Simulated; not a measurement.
# Tm2As4Cu2, PBE +U: a self-consistent calculation at fixed positions

Program: an electronic-structure code (development build), plane waves with its own PAW datasets. The cell is strained, with displaced atoms. It was generated, and needn't be a real material.

## Input

Lengths are in Å, energies in eV and positions fractional. Keys for the starting density, mixing and convergence are left out.

```yaml
crystal:
  lattice:
    - [3.764045, -0.016564, -0.016783]
    - [-0.016564, 3.725077, 0.002649]
    - [-0.04258, 0.006721, 9.549751]
  atoms:
    - { symbol: Tm, position: [0.259019, 0.250091, 0.245072], spin: 2.0 }
    - { symbol: Tm, position: [0.733874, 0.731707, 0.763823], spin: -2.0 }
    - { symbol: As, position: [0.761895, 0.22254, 0.998591] }
    - { symbol: As, position: [0.28309, 0.741277, 0.007317] }
    - { symbol: As, position: [0.731684, 0.753689, 0.343494] }
    - { symbol: As, position: [0.229056, 0.267125, 0.659576] }
    - { symbol: Cu, position: [0.779956, 0.231992, 0.48716], spin: 1.0 }
    - { symbol: Cu, position: [0.209694, 0.793259, 0.494394], spin: -1.0 }
kpoints:
  mp_grid: { grid: [5, 5, 2], shift: [0.5, 0.5, 0.0] }
magnetization:
  spin_polarized: true
scf:
  occupations: { method: fermi_dirac, width: 0.0111 }
hamiltonian:
  pseudopotentials: { kind: paw }
  xc: pbe
  hubbard:
    projectors: all-electron-ortho-atomic
    sites:
      - { species: Cu, l: d, u_eff: 5.31 }
      - { species: Tm, l: f, u_eff: 6.66 }
basis:
  ecutwfc: 420
```

## Result

- Free energy: -58499.2417 eV per cell, -7312.4052 eV per atom (its zero depends on the PAW datasets)
- Energy extrapolated to zero smearing: -58499.2412 eV per cell
- Valence electrons: 144
- k-points at the start of the run: 26
- Spin: collinear
- Total spin moment of the cell: about 0.0 μB

Electrons near each atom are the smooth valence density's integral over a sphere (radii in Å: Tm 1.40, As 1.40, Cu 1.40). The spheres may overlap, only waves up to 11 Å⁻¹ are summed, and the values aren't ionic charges. The spin moments are the program's own, from other spheres that don't overlap.

| Atom | Electrons | Spin moment, μB |
|---|---|---|
| Tm 1 | 20.91 | 1.96 |
| Tm 2 | 20.89 | -1.97 |
| As 3 | 14.23 | 0.00 |
| As 4 | 14.22 | 0.00 |
| As 5 | 14.64 | 0.00 |
| As 6 | 14.46 | 0.00 |
| Cu 7 | 19.18 | 0.00 |
| Cu 8 | 19.14 | 0.00 |

Long-wave Fourier components of the smooth valence density, as its integral over the cell times exp(-iG·r), in electrons:

| h k l | d, Å | Re | Im |
|---|---|---|---|
| 0 0 1 | 9.550 | -21.3 | -2.58 |
| 0 0 2 | 4.775 | 10.4 | 5.32 |
| 1 0 0 | 3.764 | 2.89 | 0.39 |
| 0 1 0 | 3.725 | 4.42 | -0.40 |
| 1 0 -1 | 3.512 | 6.62 | -0.50 |
| 1 0 1 | 3.491 | -23.6 | 2.08 |
| 0 1 1 | 3.472 | -19.5 | -2.10 |
| 0 1 -1 | 3.469 | 10.9 | 4.68 |
| 0 0 3 | 3.183 | 6.23 | -6.47 |
| 1 0 -2 | 2.969 | 31.5 | 2.48 |
| 1 0 2 | 2.943 | -16.7 | -0.70 |
| 0 1 2 | 2.939 | -10.6 | 1.96 |
| 0 1 -2 | 2.935 | 28.1 | -1.08 |
| 1 -1 0 | 2.659 | 3.95 | 4.34 |

This state isn't known to be the ground state. An open f shell has many self-consistent states, and a run often ends in a higher one.
